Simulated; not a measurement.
# Nd2Ge6Cr2, PBEsol: a self-consistent calculation at fixed positions

Program: an electronic-structure code (development build), plane waves with its own PAW datasets. The cell is strained, with displaced atoms. It was generated, and needn't be a real material.

## Input

Lengths are in Å, energies in eV and positions fractional. Keys for the starting density, mixing and convergence are left out.

```yaml
crystal:
  lattice:
    - [6.15762, 0.041972, -0.026618]
    - [-3.042461, 5.298724, -0.025632]
    - [-0.024728, -0.041773, 5.729196]
  atoms:
    - { symbol: Nd, position: [0.341071, 0.684048, 0.74095] }
    - { symbol: Nd, position: [0.651793, 0.327732, 0.242842] }
    - { symbol: Ge, position: [0.205136, 0.387241, 0.259496] }
    - { symbol: Ge, position: [0.817464, 0.213156, 0.747105] }
    - { symbol: Ge, position: [0.623897, 0.80066, 0.250922] }
    - { symbol: Ge, position: [0.817557, 0.615747, 0.76084] }
    - { symbol: Ge, position: [0.187567, 0.807387, 0.250774] }
    - { symbol: Ge, position: [0.390884, 0.201724, 0.750031] }
    - { symbol: Cr, position: [0.991037, 0.99448, 0.004934] }
    - { symbol: Cr, position: [0.995588, 1.8e-05, 0.493348] }
kpoints:
  mp_grid: { grid: [4, 4, 3], shift: [0.0, 0.0, 0.5] }
magnetization:
  spin_polarized: false
scf:
  occupations: { method: fermi_dirac }
  lower_state_search: "off"
hamiltonian:
  pseudopotentials: { kind: paw }
  xc: pbesol
basis:
  ecutwfc: 420
```

## Result

- Free energy: -46692.3117 eV per cell, -4669.2312 eV per atom (its zero depends on the PAW datasets)
- Energy extrapolated to zero smearing: -46691.6808 eV per cell
- Valence electrons: 140
- k-points at the start of the run: 26
- Spin: not polarised

Electrons near each atom are the smooth valence density's integral over a sphere (radii in Å: Nd 1.40, Ge 1.40, Cr 1.40). The spheres may overlap, only waves up to 11 Å⁻¹ are summed, and the values aren't ionic charges.

| Atom | Electrons |
|---|---|
| Nd 1 | 11.59 |
| Nd 2 | 11.60 |
| Ge 3 | 13.10 |
| Ge 4 | 13.12 |
| Ge 5 | 13.15 |
| Ge 6 | 13.15 |
| Ge 7 | 13.08 |
| Ge 8 | 13.07 |
| Cr 9 | 13.56 |
| Cr 10 | 13.58 |

Long-wave Fourier components of the smooth valence density, as its integral over the cell times exp(-iG·r), in electrons:

| h k l | d, Å | Re | Im |
|---|---|---|---|
| 0 0 1 | 5.729 | -0.38 | -0.94 |
| 1 0 0 | 5.360 | 12.4 | 0.85 |
| 0 1 0 | 5.319 | 11.3 | 0.43 |
| 1 -1 0 | 5.298 | 13.8 | -1.87 |
| 1 0 -1 | 3.943 | 11.9 | 1.57 |
| 0 1 -1 | 3.926 | -12.2 | 2.19 |
| 1 -1 -1 | 3.890 | -11.3 | 2.16 |
| 1 -1 1 | 3.889 | 11.7 | -6.74 |
| 1 0 1 | 3.886 | -11.7 | 2.81 |
| 0 1 1 | 3.870 | 11.9 | -1.01 |
| 1 1 0 | 3.091 | 17.7 | 1.72 |
| 2 -1 0 | 3.079 | 16.3 | 0.76 |
| 1 -2 0 | 3.055 | 18.0 | -0.14 |
| 0 0 2 | 2.864 | -50.2 | 1.21 |

This state isn't known to be the ground state.
